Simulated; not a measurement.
# Rh3EuB, PBE: a self-consistent calculation at fixed positions

Program: an electronic-structure code (development build), plane waves with its own PAW datasets. The cell matches entry 1511116 of the Crystallography Open Database, at 0.972 times its volume per atom.

## Input

Lengths are in Å, energies in eV and positions fractional. Keys for the starting density, mixing and convergence are left out.

```yaml
crystal:
  lattice:
    - [4.14825941, 0.0, 0.0]
    - [0.0, 4.14825941, 0.0]
    - [0.0, 0.0, 4.14825941]
  atoms:
    - { symbol: Rh, position: [0.0, 0.5, 0.5] }
    - { symbol: Rh, position: [0.5, 0.0, 0.5] }
    - { symbol: Rh, position: [0.5, 0.5, 0.0] }
    - { symbol: Eu, position: [0.0, 0.0, 0.0] }
    - { symbol: B, position: [0.5, 0.5, 0.5] }
kpoints:
  mp_grid: { grid: [4, 4, 4], shift: [0.5, 0.5, 0.5] }
magnetization:
  spin_polarized: true
scf:
  occupations: { method: fermi_dirac }
hamiltonian:
  pseudopotentials: { kind: paw }
  xc: pbe
basis:
  ecutwfc: 420
```

## Result

- Free energy: -28133.5912 eV per cell, -5626.7182 eV per atom (its zero depends on the PAW datasets)
- Energy extrapolated to zero smearing: -28133.4646 eV per cell
- Valence electrons: 71
- k-points at the start of the run: 4
- Spin: collinear
- Total spin moment of the cell: about 6.1 μB

Electrons near each atom are the smooth valence density's integral over a sphere (radii in Å: Rh 1.40, Eu 1.40, B 1.15). The spheres may overlap, only waves up to 11 Å⁻¹ are summed, and the values aren't ionic charges. The spin moments are the program's own, from other spheres that don't overlap.

| Atom | Electrons | Spin moment, μB |
|---|---|---|
| Rh 1 | 16.54 | -0.10 |
| Rh 2 | 16.54 | -0.10 |
| Rh 3 | 16.54 | -0.10 |
| Eu 4 | 14.98 | 6.34 |
| B 5 | 3.53 | 0.00 |

Long-wave Fourier components of the smooth valence density, as its integral over the cell times exp(-iG·r), in electrons:

| h k l | d, Å | Re | Im |
|---|---|---|---|
| 0 0 1 | 4.148 | -2.92 | 0.00 |
| 0 1 0 | 4.148 | -2.92 | 0.00 |
| 1 0 0 | 4.148 | -2.92 | 0.00 |
| 0 1 1 | 2.933 | 0.23 | 0.00 |
| 0 1 -1 | 2.933 | 0.23 | 0.00 |
| 1 0 1 | 2.933 | 0.23 | 0.00 |
| 1 0 -1 | 2.933 | 0.23 | 0.00 |
| 1 1 0 | 2.933 | 0.23 | 0.00 |
| 1 -1 0 | 2.933 | 0.23 | 0.00 |
| 1 1 1 | 2.395 | 32.2 | 0.00 |
| 1 1 -1 | 2.395 | 32.2 | 0.00 |
| 1 -1 1 | 2.395 | 32.2 | 0.00 |
| 1 -1 -1 | 2.395 | 32.2 | 0.00 |
| 0 0 2 | 2.074 | 27.9 | 0.00 |

This state isn't known to be the ground state.
